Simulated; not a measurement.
# OCH3, a composed functional: a self-consistent calculation at fixed positions

Program: an electronic-structure code (development build), plane waves with its own PAW datasets. The system is an isolated atom, molecule or cluster in a periodic box.

## Input

Lengths are in Å, energies in eV and positions fractional. Keys for the starting density, mixing and convergence are left out.

```yaml
crystal:
  lattice:
    - [10.877002, 0.0, 0.0]
    - [0.0, 10.537381, 0.0]
    - [0.0, 0.0, 11.091536]
  atoms:
    - { symbol: O, position: [0.585931701, 0.425001884, 0.586904414], spin: 1.0 }
    - { symbol: C, position: [0.496537072, 0.474207764, 0.500578125] }
    - { symbol: H, position: [0.521389599, 0.433202266, 0.413095586] }
    - { symbol: H, position: [0.414068299, 0.448477619, 0.52413675] }
    - { symbol: H, position: [0.510385168, 0.574998116, 0.500739527] }
kpoints:
  mp_grid: { grid: [1, 1, 1], shift: [0.0, 0.0, 0.0] }
magnetization:
  spin_polarized: true
scf:
  occupations: { method: gaussian, width: 0.0949 }
hamiltonian:
  pseudopotentials: { kind: paw }
  xc: { exchange: r2scan, correlation: pbesol }
basis:
  ecutwfc: 500
```

## Result

- Free energy: -867.9984 eV per cell, -173.5997 eV per atom (its zero depends on the PAW datasets)
- Energy extrapolated to zero smearing: -867.9984 eV per cell
- Valence electrons: 13
- k-points at the start of the run: 1
- Spin: collinear
- Total spin moment of the cell: about 1.0 μB

Electrons near each atom are the smooth valence density's integral over a sphere (radii in Å: O 0.95, C 1.06, H 0.66). The spheres may overlap, only waves up to 11 Å⁻¹ are summed, and the values aren't ionic charges. The spin moments are the program's own, from other spheres that don't overlap.

| Atom | Electrons | Spin moment, μB |
|---|---|---|
| O 1 | 5.52 | 0.61 |
| C 2 | 4.82 | -0.01 |
| H 3 | 0.87 | 0.02 |
| H 4 | 1.06 | 0.00 |
| H 5 | 0.90 | 0.02 |

Long-wave Fourier components of the smooth valence density, as its integral over the cell times exp(-iG·r), in electrons:

| h k l | d, Å | Re | Im |
|---|---|---|---|
| 0 0 1 | 11.091 | -11.6 | 2.84 |
| 1 0 0 | 10.877 | -11.6 | 2.75 |
| 0 1 0 | 10.537 | -11.6 | -3.61 |
| 1 0 1 | 7.766 | 8.85 | -4.52 |
| 1 0 -1 | 7.766 | 11.8 | 0.09 |
| 0 1 1 | 7.639 | 11.7 | 0.60 |
| 0 1 -1 | 7.639 | 9.09 | 5.49 |
| 1 1 0 | 7.568 | 11.6 | 0.73 |
| 1 -1 0 | 7.568 | 9.11 | -5.42 |
| 1 1 1 | 6.252 | -10.1 | 1.93 |
| 1 1 -1 | 6.252 | -10.5 | -3.35 |
| 1 -1 1 | 6.252 | -5.97 | 5.79 |
| 1 -1 -1 | 6.252 | -10.6 | 3.18 |
| 0 0 2 | 5.546 | 7.94 | -4.48 |

This state isn't known to be the ground state.
